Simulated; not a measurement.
# O8Ta2In2, PBE: a self-consistent calculation at fixed positions

Program: an electronic-structure code (development build), plane waves with its own PAW datasets. The cell is a slab in vacuum. It was generated, and needn't be a real material.

## Input

Lengths are in Å, energies in eV and positions fractional. Keys for the starting density, mixing and convergence are left out.

```yaml
crystal:
  lattice:
    - [4.971313, 0.0, 0.0]
    - [-0.224553, -5.874576, 0.0]
    - [0.0, 0.0, 19.4626773]
  atoms:
    - { symbol: O, position: [0.550686, 0.127033, 0.58303337] }
    - { symbol: O, position: [0.870804, 0.127794, 0.46933746] }
    - { symbol: O, position: [0.379161, 0.878637, 0.46877583] }
    - { symbol: O, position: [0.028779, 0.86997, 0.58232855] }
    - { symbol: O, position: [0.012211, 0.405623, 0.59626369] }
    - { symbol: O, position: [0.408294, 0.405706, 0.45631549] }
    - { symbol: O, position: [0.912743, 0.605202, 0.45491014] }
    - { symbol: O, position: [0.502876, 0.596752, 0.59701053] }
    - { symbol: Ta, position: [0.241034, 0.682765, 0.40298948] }
    - { symbol: Ta, position: [0.739749, 0.329858, 0.40779801] }
    - { symbol: In, position: [0.185941, 0.173456, 0.52781412] }
    - { symbol: In, position: [0.697988, 0.823503, 0.52647651] }
kpoints:
  mp_grid: { grid: [4, 3, 1], shift: [0.0, 0.0, 0.0] }
magnetization:
  spin_polarized: false
scf:
  occupations: { method: fermi_dirac }
hamiltonian:
  pseudopotentials: { kind: paw }
  xc: pbe
basis:
  ecutwfc: 420
efield:
  axis: 3
  dipole_correction: true
  amplitude: 0.052
```

## Result

- Free energy: -35582.6761 eV per cell, -2965.2230 eV per atom (its zero depends on the PAW datasets)
- Energy extrapolated to zero smearing: -35582.4463 eV per cell
- Valence electrons: 100
- k-points at the start of the run: 7
- Spin: not polarised

Electrons near each atom are the smooth valence density's integral over a sphere (radii in Å: O 0.95, Ta 1.40, In 1.40). The spheres may overlap, only waves up to 11 Å⁻¹ are summed, and the values aren't ionic charges.

| Atom | Electrons |
|---|---|
| O 1 | 5.38 |
| O 2 | 5.84 |
| O 3 | 5.80 |
| O 4 | 5.46 |
| O 5 | 5.23 |
| O 6 | 5.69 |
| O 7 | 5.73 |
| O 8 | 5.23 |
| Ta 9 | 11.47 |
| Ta 10 | 11.57 |
| In 11 | 11.81 |
| In 12 | 11.92 |

Long-wave Fourier components of the smooth valence density, as its integral over the cell times exp(-iG·r), in electrons:

| h k l | d, Å | Re | Im |
|---|---|---|---|
| 0 0 1 | 19.463 | -89.4 | -2.56 |
| 0 0 2 | 9.731 | 62.2 | 3.33 |
| 0 0 3 | 6.488 | -29.1 | -2.39 |
| 0 1 0 | 5.875 | -2.14 | 0.75 |
| 0 1 1 | 5.624 | 0.30 | 5.88 |
| 0 1 -1 | 5.624 | -0.69 | -6.89 |
| 0 1 2 | 5.029 | 5.26 | -11.2 |
| 0 1 -2 | 5.029 | 6.58 | 11.0 |
| 1 0 0 | 4.968 | 0.72 | 0.76 |
| 0 0 4 | 4.866 | 1.17 | 1.29 |
| 1 0 1 | 4.813 | -1.05 | -0.66 |
| 1 0 -1 | 4.813 | -0.33 | -1.07 |
| 1 0 2 | 4.425 | 1.04 | 0.64 |
| 1 0 -2 | 4.425 | 0.15 | 1.49 |

This state isn't known to be the ground state.
